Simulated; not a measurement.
# O4Ag2Cu2, PBE +U: a self-consistent calculation at fixed positions

Program: an electronic-structure code (development build), plane waves with its own PAW datasets. The cell matches entry 1509289 of the Crystallography Open Database, at 0.996 times its volume per atom.

## Input

Lengths are in Å, energies in eV and positions fractional. Keys for the starting density, mixing and convergence are left out.

```yaml
crystal:
  lattice:
    - [3.03334673, 1.40234122, 0.0]
    - [3.03334673, -1.40234122, 0.0]
    - [3.62174291, 0.0, -11.15518304]
  atoms:
    - { symbol: O, position: [0.1457, 0.1457, 0.1505] }
    - { symbol: O, position: [0.1457, 0.1457, 0.6505] }
    - { symbol: O, position: [0.8543, 0.8543, 0.3495] }
    - { symbol: O, position: [0.8543, 0.8543, 0.8495] }
    - { symbol: Ag, position: [0.0, 0.0, 0.0] }
    - { symbol: Ag, position: [0.0, 0.0, 0.5] }
    - { symbol: Cu, position: [0.5, 0.5, 0.25], spin: 0.0 }
    - { symbol: Cu, position: [0.5, 0.5, 0.75], spin: 0.1 }
kpoints:
  mp_grid: { grid: [7, 7, 2], shift: [0.0, 0.0, 0.5] }
magnetization:
  spin_polarized: true
scf:
  occupations: { method: fermi_dirac }
hamiltonian:
  pseudopotentials: { kind: paw }
  xc: pbe
  hubbard:
    projectors: all-electron-ortho-atomic
    sites: [{ species: Cu, l: d, u: 6.2, j: 0.84 }]
basis:
  ecutwfc: 420
```

## Result

- Free energy: -30691.0130 eV per cell, -3836.3766 eV per atom (its zero depends on the PAW datasets)
- Energy extrapolated to zero smearing: -30690.9746 eV per cell
- Valence electrons: 100
- k-points at the start of the run: 28
- Spin: collinear
- Total spin moment of the cell: about -0.2 μB

Electrons near each atom are the smooth valence density's integral over a sphere (radii in Å: O 0.95, Ag 1.40, Cu 1.40). The spheres may overlap, only waves up to 11 Å⁻¹ are summed, and the values aren't ionic charges. The spin moments are the program's own, from other spheres that don't overlap.

| Atom | Electrons | Spin moment, μB |
|---|---|---|
| O 1 | 5.59 | 0.02 |
| O 2 | 5.59 | 0.02 |
| O 3 | 5.59 | 0.02 |
| O 4 | 5.59 | 0.02 |
| Ag 5 | 17.96 | 0.03 |
| Ag 6 | 17.96 | 0.03 |
| Cu 7 | 19.62 | -0.14 |
| Cu 8 | 19.62 | -0.14 |

Long-wave Fourier components of the smooth valence density, as its integral over the cell times exp(-iG·r), in electrons:

| h k l | d, Å | Re | Im |
|---|---|---|---|
| 0 0 2 | 5.578 | -8.32 | 0.00 |
| 1 1 2 | 2.963 | -18.2 | 0.00 |
| 1 1 0 | 2.885 | 48.4 | 0.00 |
| 0 0 4 | 2.789 | 38.3 | 0.00 |
| 0 1 0 | 2.522 | 4.69 | 0.00 |
| 1 0 0 | 2.522 | 4.69 | 0.00 |
| 0 1 2 | 2.425 | 32.9 | 0.00 |
| 1 0 2 | 2.425 | 32.9 | 0.00 |
| 1 1 4 | 2.412 | 58.4 | 0.00 |
| 1 1 -2 | 2.290 | 8.78 | 0.00 |
| 0 1 -2 | 2.190 | 50.8 | 0.00 |
| 1 0 -2 | 2.190 | 50.8 | 0.00 |
| 0 1 4 | 2.011 | -6.03 | 0.00 |
| 1 0 4 | 2.011 | -6.03 | 0.00 |

This state isn't known to be the ground state.
